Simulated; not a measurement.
# O2LiY, r2SCAN: a self-consistent calculation at fixed positions

Program: an electronic-structure code (development build), plane waves with its own PAW datasets. The cell is a crystal's, with a point defect. It was generated, and needn't be a real material.

## Input

Lengths are in Å, energies in eV and positions fractional. Keys for the starting density, mixing and convergence are left out.

```yaml
crystal:
  lattice:
    - [3.1726, -0.167726, 0.133079]
    - [-1.731555, 2.844153, 0.034435]
    - [0.317506, -1.646853, 5.407452]
  atoms:
    - { symbol: O, position: [0.242294, 0.498508, 0.702539] }
    - { symbol: O, position: [0.799065, 0.537651, 0.293395] }
    - { symbol: Li, position: [0.083808, 0.070582, 0.967494] }
    - { symbol: "Y", position: [0.477823, 0.945943, 0.456215] }
kpoints:
  mp_grid: { grid: [7, 7, 4], shift: [0.5, 0.0, 0.0] }
magnetization:
  spin_polarized: false
scf:
  occupations: { method: cold, width: 0.2461 }
  lower_state_search: "off"
hamiltonian:
  pseudopotentials: { kind: paw }
  xc: r2scan
basis:
  ecutwfc: 500
```

## Result

- Free energy: -5207.3806 eV per cell, -1301.8452 eV per atom (its zero depends on the PAW datasets)
- Energy extrapolated to zero smearing: -5207.3806 eV per cell
- Valence electrons: 26
- k-points at the start of the run: 99
- Spin: not polarised

Electrons near each atom are the smooth valence density's integral over a sphere (radii in Å: O 0.95, Li 1.40, Y 1.40). The spheres may overlap, only waves up to 11 Å⁻¹ are summed, and the values aren't ionic charges.

| Atom | Electrons |
|---|---|
| O 1 | 5.74 |
| O 2 | 5.91 |
| Li 3 | 2.60 |
| Y 4 | 9.73 |

Long-wave Fourier components of the smooth valence density, as the integral over the cell of the density times exp(-iG·r), in electrons:

| h k l | d, Å | Re | Im |
|---|---|---|---|
| 0 0 1 | 5.448 | -8.95 | -1.73 |
| 1 -1 0 | 2.809 | -3.61 | 0.83 |
| 1 -1 1 | 2.743 | -1.67 | 0.61 |
| 0 0 2 | 2.724 | -1.59 | 3.08 |
| 0 1 -1 | 2.671 | -1.90 | -1.55 |
| 0 1 0 | 2.664 | -2.44 | 1.75 |
| 1 0 0 | 2.624 | -1.51 | -1.66 |
| 1 0 -1 | 2.411 | -2.33 | -0.59 |
| 1 0 1 | 2.319 | 11.6 | 0.21 |
| 1 -1 -1 | 2.307 | 12.1 | -2.42 |
| 1 -1 2 | 2.200 | 2.31 | -0.60 |
| 0 1 -2 | 2.199 | 10.6 | -2.80 |
| 0 1 1 | 2.187 | 1.46 | -2.60 |
| 1 0 -2 | 1.938 | 0.65 | -0.51 |

This state isn't known to be the ground state.
